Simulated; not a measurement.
# Rh24Pr12, a composed functional: a self-consistent calculation at fixed positions

Program: an electronic-structure code (development build), plane waves with its own PAW datasets. The cell is a slab in vacuum. It was generated, and needn't be a real material.

## Input

Lengths are in Å, energies in eV and positions fractional. Keys for the starting density, mixing and convergence are left out.

```yaml
crystal:
  lattice:
    - [5.3639, 0.0, 0.0]
    - [-2.590589, -4.766319, 0.0]
    - [0.0, 0.0, 42.22336223]
  atoms:
    - { symbol: Rh, position: [0.695489, 0.820291, 0.20154829] }
    - { symbol: Rh, position: [0.967921, 0.45347, 0.30581663] }
    - { symbol: Rh, position: [0.262143, 0.102073, 0.41420384] }
    - { symbol: Rh, position: [0.561728, 0.755267, 0.51985201] }
    - { symbol: Rh, position: [0.861062, 0.39327, 0.62484913] }
    - { symbol: Rh, position: [0.150961, 0.045702, 0.73150524] }
    - { symbol: Rh, position: [0.171284, 0.309698, 0.20174313] }
    - { symbol: Rh, position: [0.481443, 0.957063, 0.30844233] }
    - { symbol: Rh, position: [0.772614, 0.605117, 0.41410829] }
    - { symbol: Rh, position: [0.073703, 0.262411, 0.51809279] }
    - { symbol: Rh, position: [0.353106, 0.900984, 0.62402105] }
    - { symbol: Rh, position: [0.655643, 0.553934, 0.73098628] }
    - { symbol: Rh, position: [0.690827, 0.310797, 0.20131036] }
    - { symbol: Rh, position: [0.979884, 0.952854, 0.30603676] }
    - { symbol: Rh, position: [0.257546, 0.594473, 0.41404178] }
    - { symbol: Rh, position: [0.553815, 0.246601, 0.5203363] }
    - { symbol: Rh, position: [0.858963, 0.908185, 0.62603505] }
    - { symbol: Rh, position: [0.14914, 0.548091, 0.73141812] }
    - { symbol: Rh, position: [0.829583, 0.126721, 0.2539321] }
    - { symbol: Rh, position: [0.122874, 0.779191, 0.36053387] }
    - { symbol: Rh, position: [0.42888, 0.439015, 0.46595909] }
    - { symbol: Rh, position: [0.71375, 0.077829, 0.57140211] }
    - { symbol: Rh, position: [0.018867, 0.726714, 0.6791514] }
    - { symbol: Rh, position: [0.306675, 0.381584, 0.78409139] }
    - { symbol: Pr, position: [0.173503, 0.791045, 0.24174971] }
    - { symbol: Pr, position: [0.445244, 0.452531, 0.34872337] }
    - { symbol: Pr, position: [0.762887, 0.098806, 0.45291864] }
    - { symbol: Pr, position: [0.053221, 0.743417, 0.55915228] }
    - { symbol: Pr, position: [0.341117, 0.380949, 0.6649728] }
    - { symbol: Pr, position: [0.647035, 0.047739, 0.77059099] }
    - { symbol: Pr, position: [0.483355, 0.466941, 0.26881982] }
    - { symbol: Pr, position: [0.78403, 0.119165, 0.3740886] }
    - { symbol: Pr, position: [0.068967, 0.756784, 0.47796444] }
    - { symbol: Pr, position: [0.368758, 0.396109, 0.58600506] }
    - { symbol: Pr, position: [0.670202, 0.067351, 0.69072772] }
    - { symbol: Pr, position: [0.973549, 0.706906, 0.79868965] }
kpoints:
  mp_grid: { grid: [4, 4, 1], shift: [0.0, 0.5, 0.0] }
magnetization:
  spin_polarized: false
scf:
  occupations: { method: gaussian, width: 0.0154 }
  lower_state_search: "off"
hamiltonian:
  pseudopotentials: { kind: paw }
  xc:
    exchange: { pbe: { weight: 1.0, kappa: 1.034, mu: 0.2049 } }
    correlation: pbe
efield:
  axis: 3
  dipole_correction: true
basis:
  ecutwfc: 420
```

## Result

- Free energy: -236568.5501 eV per cell, -6571.3486 eV per atom (its zero depends on the PAW datasets)
- Energy extrapolated to zero smearing: -236568.5395 eV per cell
- Valence electrons: 564
- k-points at the start of the run: 8
- Spin: not polarised

Electrons near each atom are the smooth valence density's integral over a sphere (radii in Å: Rh 1.40, Pr 1.40). The spheres may overlap, only waves up to 11 Å⁻¹ are summed, and the values aren't ionic charges.

| Atom | Electrons |
|---|---|
| Rh 1 | 16.08 |
| Rh 2 | 16.26 |
| Rh 3 | 16.27 |
| Rh 4 | 16.25 |
| Rh 5 | 16.26 |
| Rh 6 | 16.25 |
| Rh 7 | 16.08 |
| Rh 8 | 16.24 |
| Rh 9 | 16.28 |
| Rh 10 | 16.24 |
| Rh 11 | 16.25 |
| Rh 12 | 16.24 |
| Rh 13 | 16.09 |
| Rh 14 | 16.27 |
| Rh 15 | 16.30 |
| Rh 16 | 16.27 |
| Rh 17 | 16.27 |
| Rh 18 | 16.28 |
| Rh 19 | 16.26 |
| Rh 20 | 16.23 |
| Rh 21 | 16.27 |
| Rh 22 | 16.27 |
| Rh 23 | 16.25 |
| Rh 24 | 16.11 |
| Pr 25 | 10.44 |
| Pr 26 | 10.49 |
| Pr 27 | 10.50 |
| Pr 28 | 10.48 |
| Pr 29 | 10.49 |
| Pr 30 | 10.48 |
| Pr 31 | 10.48 |
| Pr 32 | 10.49 |
| Pr 33 | 10.50 |
| Pr 34 | 10.49 |
| Pr 35 | 10.49 |
| Pr 36 | 10.43 |

Long-wave Fourier components of the smooth valence density, as its integral over the cell times exp(-iG·r), in electrons:

| h k l | d, Å | Re | Im |
|---|---|---|---|
| 0 0 1 | 42.223 | -257 | -15.3 |
| 0 0 2 | 21.112 | -105 | -12.8 |
| 0 0 3 | 14.075 | 25.7 | 4.89 |
| 0 0 4 | 10.556 | 69.2 | 19.8 |
| 0 0 5 | 8.445 | 29.1 | 8.91 |
| 0 0 6 | 7.037 | -26.9 | -11.6 |
| 0 0 7 | 6.032 | -30.6 | -27.9 |
| 0 0 8 | 5.278 | -8.51 | -11.2 |
| 0 1 0 | 4.766 | -4.88 | -5.85 |
| 0 1 1 | 4.736 | -14.6 | -15.6 |
| 0 1 -1 | 4.736 | 7.96 | 7.77 |
| 1 0 0 | 4.713 | 19.3 | 2.38 |
| 0 0 9 | 4.691 | -6.31 | 82.0 |
| 1 0 1 | 4.684 | 17.0 | 5.76 |

This state isn't known to be the ground state.
